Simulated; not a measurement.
# O2, r2SCAN: a self-consistent calculation at fixed positions

Program: an electronic-structure code (development build), plane waves with its own PAW datasets. The system is an isolated atom, molecule or cluster in a periodic box.

## Input

Lengths are in Å, energies in eV and positions fractional. Keys for the starting density, mixing and convergence are left out.

```yaml
crystal:
  lattice:
    - [10.678039, 0.0, 0.0]
    - [0.0, 10.725914, 0.0]
    - [0.0, 0.0, 10.444177]
  atoms:
    - { symbol: O, position: [0.007295, 0.59183, 0.179] }
    - { symbol: O, position: [0.996339, 0.608414, 0.290491] }
kpoints:
  mp_grid: { grid: [1, 1, 1], shift: [0.0, 0.0, 0.0] }
magnetization:
  spin_polarized: false
scf:
  occupations: { method: cold, width: 0.1592 }
  lower_state_search: "off"
hamiltonian:
  pseudopotentials: { kind: paw }
  xc: r2scan
basis:
  ecutwfc: 500
```

## Result

- Free energy: -1130.3535 eV per cell, -565.1768 eV per atom (its zero depends on the PAW datasets)
- Energy extrapolated to zero smearing: -1130.3187 eV per cell
- Valence electrons: 12
- k-points at the start of the run: 1
- Spin: not polarised

Electrons near each atom are the smooth valence density's integral over a sphere (radii in Å: O 0.95). The spheres may overlap, only waves up to 11 Å⁻¹ are summed, and the values aren't ionic charges.

| Atom | Electrons |
|---|---|
| O 1 | 5.99 |
| O 2 | 5.99 |

Long-wave Fourier components of the smooth valence density, as its integral over the cell times exp(-iG·r), in electrons:

| h k l | d, Å | Re | Im |
|---|---|---|---|
| 0 1 0 | 10.726 | -9.41 | 6.85 |
| 1 0 0 | 10.678 | 11.6 | -0.13 |
| 0 0 1 | 10.444 | 1.04 | -10.9 |
| 1 1 0 | 7.567 | -9.07 | 6.76 |
| 1 -1 0 | 7.567 | -9.19 | -6.53 |
| 0 1 1 | 7.483 | 5.27 | 8.93 |
| 0 1 -1 | 7.483 | -7.15 | -8.08 |
| 1 0 1 | 7.466 | 0.91 | -10.7 |
| 1 0 -1 | 7.466 | 1.12 | 10.4 |
| 1 1 1 | 6.128 | 5.30 | 8.74 |
| 1 1 -1 | 6.128 | -6.96 | -7.68 |
| 1 -1 1 | 6.128 | -6.93 | 8.01 |
| 1 -1 -1 | 6.128 | 4.94 | -8.60 |
| 0 2 0 | 5.363 | 3.27 | -10.1 |

This state isn't known to be the ground state.
